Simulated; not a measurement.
# Nd2Ir4, PBE +U: a self-consistent calculation at fixed positions

Program: an electronic-structure code (development build), plane waves with its own PAW datasets. The cell is a known structure type with other elements put in, then strained and with its atoms displaced. It was generated, and needn't be a real material.

## Input

Lengths are in Å, energies in eV and positions fractional. Keys for the starting density, mixing and convergence are left out.

```yaml
crystal:
  lattice:
    - [-0.013126, 3.897887, 3.947597]
    - [3.899183, -0.015757, 3.950228]
    - [3.86442, 3.865755, 0.019006]
  atoms:
    - { symbol: Nd, position: [0.030166, 0.001197, 0.946027] }
    - { symbol: Nd, position: [0.22341, 0.253442, 0.187861] }
    - { symbol: Ir, position: [0.612902, 0.637785, 0.633815] }
    - { symbol: Ir, position: [0.105112, 0.603168, 0.652346] }
    - { symbol: Ir, position: [0.593197, 0.625337, 0.080086] }
    - { symbol: Ir, position: [0.659942, 0.099304, 0.628199] }
kpoints:
  mp_grid: { grid: [4, 4, 4], shift: [0.5, 0.5, 0.0] }
magnetization:
  spin_polarized: false
scf:
  occupations: { method: fermi_dirac, width: 0.0203 }
hamiltonian:
  pseudopotentials: { kind: paw }
  xc: pbe
  hubbard:
    projectors: all-electron-ortho-atomic
    sites: [{ species: Nd, l: f, u: 7.74, j: 0.94 }]
basis:
  ecutwfc: 420
```

## Result

- Free energy: -62395.8674 eV per cell, -10399.3112 eV per atom (its zero depends on the PAW datasets)
- Energy extrapolated to zero smearing: -62395.8604 eV per cell
- Valence electrons: 96
- k-points at the start of the run: 32
- Spin: not polarised

Electrons near each atom are the smooth valence density's integral over a sphere (radii in Å: Nd 1.40, Ir 1.40). The spheres may overlap, only waves up to 11 Å⁻¹ are summed, and the values aren't ionic charges.

| Atom | Electrons |
|---|---|
| Nd 1 | 11.69 |
| Nd 2 | 11.69 |
| Ir 3 | 16.08 |
| Ir 4 | 16.04 |
| Ir 5 | 16.12 |
| Ir 6 | 16.00 |

Eigenvalues of the Hubbard occupation matrices (for one spin):

- Nd 1 4f: 0.01 0.01 0.01 0.01 0.01 0.71 0.99
- Nd 2 4f: 0.01 0.01 0.01 0.01 0.01 0.72 0.98

Long-wave Fourier components of the smooth valence density, as the integral over the cell of the density times exp(-iG·r), in electrons:

| h k l | d, Å | Re | Im |
|---|---|---|---|
| 0 1 0 | 4.530 | -8.29 | 10.0 |
| 1 0 0 | 4.526 | -6.64 | 7.66 |
| 1 1 1 | 4.506 | -8.06 | -13.0 |
| 0 0 1 | 4.477 | -1.24 | 18.2 |
| 1 1 0 | 3.939 | -0.20 | -3.16 |
| 1 0 1 | 3.889 | -6.52 | -4.35 |
| 0 1 1 | 3.888 | -7.08 | -0.81 |
| 1 2 1 | 2.775 | 9.77 | 10.5 |
| 2 1 1 | 2.774 | 8.02 | 4.51 |
| 1 -1 0 | 2.767 | 11.8 | 6.85 |
| 0 1 -1 | 2.762 | 10.9 | -0.87 |
| 1 0 -1 | 2.760 | 10.8 | -6.81 |
| 1 1 2 | 2.733 | 10.9 | 0.49 |
| 2 2 1 | 2.374 | 16.4 | -17.8 |

This state isn't known to be the ground state. Spin polarisation was switched off, and a magnetic state may lie much lower.
